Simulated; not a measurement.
# K4Sn4As4, PBE: a self-consistent calculation at fixed positions

Program: an electronic-structure code (development build), plane waves with its own PAW datasets. The cell is disordered. It was generated, and needn't be a real material.

## Input

Lengths are in Å, energies in eV and positions fractional. Keys for the starting density, mixing and convergence are left out.

```yaml
crystal:
  lattice:
    - [6.83903, -0.127706, -0.898626]
    - [-0.068314, 8.091279, 0.865022]
    - [0.047355, 0.008569, 6.967924]
  atoms:
    - { symbol: K, position: [0.684034, 0.486338, 0.609997] }
    - { symbol: K, position: [0.01653, 0.277252, 0.265099] }
    - { symbol: K, position: [0.262525, 0.676011, 0.286149] }
    - { symbol: K, position: [0.291514, 0.063414, 0.955469] }
    - { symbol: Sn, position: [0.761863, 0.126732, 0.876968] }
    - { symbol: Sn, position: [0.944084, 0.844781, 0.636065] }
    - { symbol: Sn, position: [0.531195, 0.374744, 0.165563] }
    - { symbol: Sn, position: [0.846879, 0.882285, 0.209191] }
    - { symbol: As, position: [0.373976, 0.942446, 0.568642] }
    - { symbol: As, position: [0.680662, 0.111276, 0.475577] }
    - { symbol: As, position: [0.12512, 0.536425, 0.812104] }
    - { symbol: As, position: [0.478666, 0.683957, 0.903634] }
kpoints:
  mp_grid: { grid: [3, 3, 3], shift: [0.5, 0.0, 0.0] }
magnetization:
  spin_polarized: false
scf:
  occupations: { method: fermi_dirac }
  lower_state_search: "off"
hamiltonian:
  pseudopotentials: { kind: paw }
  xc: pbe
basis:
  ecutwfc: 420
```

## Result

- Free energy: -49671.7293 eV per cell, -4139.3108 eV per atom (its zero depends on the PAW datasets)
- Energy extrapolated to zero smearing: -49671.5909 eV per cell
- Valence electrons: 152
- k-points at the start of the run: 14
- Spin: not polarised

Electrons near each atom are the smooth valence density's integral over a sphere (radii in Å: K 1.40, Sn 1.40, As 1.40). The spheres may overlap, only waves up to 11 Å⁻¹ are summed, and the values aren't ionic charges.

| Atom | Electrons |
|---|---|
| K 1 | 7.89 |
| K 2 | 7.87 |
| K 3 | 7.89 |
| K 4 | 7.88 |
| Sn 5 | 12.18 |
| Sn 6 | 12.12 |
| Sn 7 | 12.14 |
| Sn 8 | 12.16 |
| As 9 | 13.82 |
| As 10 | 13.94 |
| As 11 | 13.77 |
| As 12 | 13.76 |

Long-wave Fourier components of the smooth valence density, as the integral over the cell of the density times exp(-iG·r), in electrons:

| h k l | d, Å | Re | Im |
|---|---|---|---|
| 0 1 0 | 8.088 | 15.5 | 8.50 |
| 0 0 1 | 6.878 | -0.28 | 11.4 |
| 1 0 0 | 6.843 | -9.98 | 11.3 |
| 0 1 1 | 5.529 | -31.4 | -2.65 |
| 1 -1 0 | 5.297 | -15.1 | 11.3 |
| 1 0 -1 | 5.171 | -9.24 | -10.4 |
| 1 1 0 | 5.154 | 21.0 | 20.5 |
| 0 1 -1 | 4.991 | -4.66 | -1.65 |
| 1 0 1 | 4.584 | 1.74 | -7.17 |
| 1 -1 -1 | 4.566 | 15.9 | 31.7 |
| 1 1 -1 | 4.174 | -1.97 | 4.00 |
| 1 1 1 | 4.077 | 11.2 | -9.45 |
| 0 2 0 | 4.044 | 11.3 | -4.74 |
| 1 -1 1 | 3.905 | 14.1 | -1.73 |

This state isn't known to be the ground state.
